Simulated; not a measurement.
# CuCrS2, PBE +U: a self-consistent calculation at fixed positions

Program: an electronic-structure code (development build), plane waves with its own PAW datasets. The cell is strained, with displaced atoms. It was generated, and needn't be a real material.

## Input

Lengths are in Å, energies in eV and positions fractional. Keys for the starting density, mixing and convergence are left out.

```yaml
crystal:
  lattice:
    - [1.754397, 3.032643, 0.001621]
    - [-1.743365, 3.026274, -0.00399]
    - [0.00635, -2.022083, 6.266883]
  atoms:
    - { symbol: Cu, position: [0.173443, 0.095586, 0.435095], spin: 1.0 }
    - { symbol: Cr, position: [0.962488, 0.015578, 0.00458], spin: 3.0 }
    - { symbol: S, position: [0.305137, 0.371383, 0.820715], spin: 0.0 }
    - { symbol: S, position: [0.737961, 0.788302, 0.176261], spin: 0.0 }
kpoints:
  mp_grid: { grid: [6, 6, 3], shift: [0.0, 0.5, 0.5] }
magnetization:
  spin_polarized: true
scf:
  occupations: { method: fermi_dirac, width: 0.0199 }
hamiltonian:
  pseudopotentials: { kind: paw }
  xc: pbe
  hubbard:
    projectors: all-electron-ortho-atomic
    sites:
      - { species: Cr, l: d, u_eff: 5.83 }
      - { species: Cu, l: d, u_eff: 3.07 }
      - { species: S, l: p, u_eff: 0.0 }
    v: [{ species: [Cr, S], l: [d, p], v: 0.72, r_cut: 2.431 }]
basis:
  ecutwfc: 420
```

## Result

- Free energy: -11803.7302 eV per cell, -2950.9325 eV per atom (its zero depends on the PAW datasets)
- Energy extrapolated to zero smearing: -11803.7301 eV per cell
- Valence electrons: 45
- k-points at the start of the run: 54
- Spin: collinear
- Total spin moment of the cell: about 3.0 μB

Electrons near each atom are the smooth valence density's integral over a sphere (radii in Å: Cu 1.40, Cr 1.40, S 1.32). The spheres may overlap, only waves up to 11 Å⁻¹ are summed, and the values aren't ionic charges. The spin moments are the program's own, from other spheres that don't overlap.

| Atom | Electrons | Spin moment, μB |
|---|---|---|
| Cu 1 | 18.29 | -0.01 |
| Cr 2 | 14.14 | 2.56 |
| S 3 | 5.62 | -0.11 |
| S 4 | 5.74 | -0.08 |

Long-wave Fourier components of the smooth valence density, as the integral over the cell of the density times exp(-iG·r), in electrons:

| h k l | d, Å | Re | Im |
|---|---|---|---|
| 0 0 1 | 6.266 | 0.63 | -7.29 |
| 0 0 2 | 3.133 | 16.3 | 10.2 |
| 1 0 0 | 2.996 | 14.8 | -10.6 |
| 1 1 -1 | 2.991 | 16.6 | 14.1 |
| 0 1 0 | 2.985 | 20.1 | -8.50 |
| 1 0 -1 | 2.885 | 3.01 | 17.4 |
| 1 1 0 | 2.883 | 3.83 | -10.3 |
| 0 1 -1 | 2.882 | -2.75 | 13.9 |
| 1 0 1 | 2.552 | 0.66 | 9.81 |
| 1 1 -2 | 2.547 | 0.04 | -8.38 |
| 0 1 1 | 2.540 | -2.45 | 0.16 |
| 0 1 -2 | 2.360 | 8.16 | -12.0 |
| 1 0 -2 | 2.358 | 1.25 | -9.51 |
| 1 1 1 | 2.358 | 2.10 | 14.7 |

This state isn't known to be the ground state.
